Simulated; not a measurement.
# Cs2, r2SCAN: a self-consistent calculation at fixed positions

Program: an electronic-structure code (development build), plane waves with its own PAW datasets. The system is an isolated atom, molecule or cluster in a periodic box.

## Input

Lengths are in Å, energies in eV and positions fractional. Keys for the starting density, mixing and convergence are left out.

```yaml
crystal:
  lattice:
    - [11.773351, 0.0, 0.0]
    - [0.0, 14.88408, 0.0]
    - [0.0, 0.0, 10.713145]
  atoms:
    - { symbol: Cs, position: [0.450282417, 0.660008931, 0.485257932], spin: 1.0 }
    - { symbol: Cs, position: [0.549717583, 0.339991069, 0.514742068] }
kpoints:
  mp_grid: { grid: [1, 1, 1], shift: [0.0, 0.0, 0.0] }
magnetization:
  spin_polarized: true
scf:
  occupations: { method: fermi_dirac }
hamiltonian:
  pseudopotentials: { kind: paw }
  xc: r2scan
basis:
  ecutwfc: 500
total_charge: -1
```

## Result

- Free energy: -11372.1524 eV per cell, -5686.0762 eV per atom (its zero depends on the PAW datasets)
- Energy extrapolated to zero smearing: -11372.1353 eV per cell
- Valence electrons: 19
- k-points at the start of the run: 1
- Spin: collinear
- Total spin moment of the cell: about 0.9 μB

Electrons near each atom are the smooth valence density's integral over a sphere (radii in Å: Cs 1.40). The spheres may overlap, only waves up to 11 Å⁻¹ are summed, and the values aren't ionic charges. The spin moments are the program's own, from other spheres that don't overlap.

| Atom | Electrons | Spin moment, μB |
|---|---|---|
| Cs 1 | 6.65 | 0.06 |
| Cs 2 | 6.65 | 0.06 |

Long-wave Fourier components of the smooth valence density, as its integral over the cell times exp(-iG·r), in electrons:

| h k l | d, Å | Re | Im |
|---|---|---|---|
| 0 1 0 | 14.884 | -9.24 | 0.00 |
| 1 0 0 | 11.773 | -15.7 | 0.00 |
| 0 0 1 | 10.713 | -16.0 | 0.00 |
| 1 1 0 | 9.234 | 11.9 | 0.00 |
| 1 -1 0 | 9.234 | 3.83 | 0.00 |
| 0 1 1 | 8.695 | 9.24 | 0.00 |
| 0 1 -1 | 8.695 | 6.87 | 0.00 |
| 1 0 1 | 7.924 | 13.4 | 0.00 |
| 1 0 -1 | 7.924 | 14.2 | 0.00 |
| 0 2 0 | 7.442 | -6.17 | 0.00 |
| 1 1 1 | 6.994 | -11.4 | 0.00 |
| 1 1 -1 | 6.994 | -9.80 | 0.00 |
| 1 -1 1 | 6.994 | -2.23 | 0.00 |
| 1 -1 -1 | 6.994 | -4.69 | 0.00 |

This state isn't known to be the ground state.
